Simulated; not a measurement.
# NH3, r2SCAN50: a self-consistent calculation at fixed positions

Program: an electronic-structure code (development build), plane waves with its own PAW datasets. The system is an isolated atom, molecule or cluster in a periodic box.

## Input

Lengths are in Å, energies in eV and positions fractional. Keys for the starting density, mixing and convergence are left out.

```yaml
crystal:
  lattice:
    - [8.142554, 0.0, 0.0]
    - [0.0, 8.740619, 0.0]
    - [0.0, 0.0, 8.716383]
  atoms:
    - { symbol: "N", position: [0.532127778, 0.482668039, 0.519113823] }
    - { symbol: H, position: [0.45291433, 0.425165305, 0.576902591] }
    - { symbol: H, position: [0.478356308, 0.578075736, 0.480980321] }
    - { symbol: H, position: [0.54708567, 0.421924264, 0.423097409] }
kpoints:
  mp_grid: { grid: [1, 1, 1], shift: [0, 0, 0] }
magnetization:
  spin_polarized: false
scf:
  occupations: { method: fermi_dirac, width: 0.0375 }
hamiltonian:
  pseudopotentials: { kind: paw }
  xc: r2scan50
basis:
  ecutwfc: 500
```

## Result

- Free energy: -433.1654 eV per cell, -108.2913 eV per atom (its zero depends on the PAW datasets)
- Valence electrons: 8
- k-points at the start of the run: 1
- Spin: not polarised

Electrons near each atom are the smooth valence density's integral over a sphere (radii in Å: N 1.02, H 0.66). The spheres may overlap, only waves up to 11 Å⁻¹ are summed, and the values aren't ionic charges.

| Atom | Electrons |
|---|---|
| N 1 | 5.57 |
| H 2 | 1.08 |
| H 3 | 1.00 |
| H 4 | 1.01 |

Long-wave Fourier components of the smooth valence density, as its integral over the cell times exp(-iG·r), in electrons:

| h k l | d, Å | Re | Im |
|---|---|---|---|
| 0 1 0 | 8.741 | -7.32 | -0.91 |
| 0 0 1 | 8.716 | -7.37 | 0.57 |
| 1 0 0 | 8.143 | -7.30 | 1.01 |
| 0 1 1 | 6.172 | 6.85 | 0.25 |
| 0 1 -1 | 6.172 | 6.68 | 1.35 |
| 1 1 0 | 5.958 | 6.83 | -0.13 |
| 1 -1 0 | 5.958 | 6.54 | -1.77 |
| 1 0 1 | 5.950 | 6.73 | -1.45 |
| 1 0 -1 | 5.950 | 6.75 | -0.42 |
| 1 1 1 | 4.919 | -6.39 | 0.59 |
| 1 1 -1 | 4.919 | -6.26 | -0.26 |
| 1 -1 1 | 4.919 | -5.96 | 2.16 |
| 1 -1 -1 | 4.919 | -6.15 | 1.05 |
| 0 2 0 | 4.370 | 5.62 | 1.50 |

This state isn't known to be the ground state.
